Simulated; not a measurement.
# Bi2PbBr6, r2SCAN: a self-consistent calculation at fixed positions

Program: an electronic-structure code (development build), plane waves with its own PAW datasets. The cell is a known structure type with other elements put in, at an estimated volume. It was generated, and needn't be a real material.

## Input

Lengths are in Å, energies in eV and positions fractional. Keys for the starting density, mixing and convergence are left out.

```yaml
crystal:
  lattice:
    - [0.0, 5.198848, 5.198848]
    - [5.198848, 0.0, 5.198848]
    - [5.198848, 5.198848, 0.0]
  atoms:
    - { symbol: Bi, position: [0.25, 0.25, 0.25] }
    - { symbol: Bi, position: [0.75, 0.75, 0.75] }
    - { symbol: Pb, position: [0.0, 0.0, 0.0] }
    - { symbol: Br, position: [0.76, 0.24, 0.24] }
    - { symbol: Br, position: [0.24, 0.76, 0.24] }
    - { symbol: Br, position: [0.24, 0.76, 0.76] }
    - { symbol: Br, position: [0.76, 0.24, 0.76] }
    - { symbol: Br, position: [0.24, 0.24, 0.76] }
    - { symbol: Br, position: [0.76, 0.76, 0.24] }
kpoints:
  mp_grid: { grid: [3, 3, 3], shift: [0.0, 0.0, 0.0] }
magnetization:
  spin_polarized: false
scf:
  occupations: { method: tetrahedron }
  lower_state_search: "off"
hamiltonian:
  pseudopotentials: { kind: paw }
  xc: r2scan
basis:
  ecutwfc: 500
```

## Result

- Free energy: -53499.0459 eV per cell, -5944.3384 eV per atom (its zero depends on the PAW datasets)
- Valence electrons: 86
- k-points at the start of the run: 4
- Spin: not polarised

Electrons near each atom are the smooth valence density's integral over a sphere (radii in Å: Bi 1.40, Pb 1.40, Br 1.40). The spheres may overlap, only waves up to 11 Å⁻¹ are summed, and the values aren't ionic charges.

| Atom | Electrons |
|---|---|
| Bi 1 | 12.51 |
| Bi 2 | 12.51 |
| Pb 3 | 12.37 |
| Br 4 | 6.13 |
| Br 5 | 6.13 |
| Br 6 | 6.13 |
| Br 7 | 6.13 |
| Br 8 | 6.13 |
| Br 9 | 6.13 |

Long-wave Fourier components of the smooth valence density, as its integral over the cell times exp(-iG·r), in electrons:

| h k l | d, Å | Re | Im |
|---|---|---|---|
| 0 0 1 | 6.003 | 13.6 | 0.00 |
| 0 1 0 | 6.003 | 13.6 | 0.00 |
| 1 0 0 | 6.003 | 13.6 | 0.00 |
| 1 1 1 | 6.003 | 13.6 | 0.00 |
| 0 1 1 | 5.199 | -1.87 | 0.00 |
| 1 0 1 | 5.199 | -1.87 | 0.00 |
| 1 1 0 | 5.199 | -1.87 | 0.00 |
| 1 2 1 | 3.676 | 19.9 | 0.00 |
| 2 1 1 | 3.676 | 19.9 | 0.00 |
| 0 1 -1 | 3.676 | 19.9 | 0.00 |
| 1 0 -1 | 3.676 | 19.9 | 0.00 |
| 1 1 2 | 3.676 | 19.9 | 0.00 |
| 1 -1 0 | 3.676 | 19.9 | 0.00 |
| 0 1 2 | 3.135 | 7.34 | 0.00 |

This state isn't known to be the ground state.
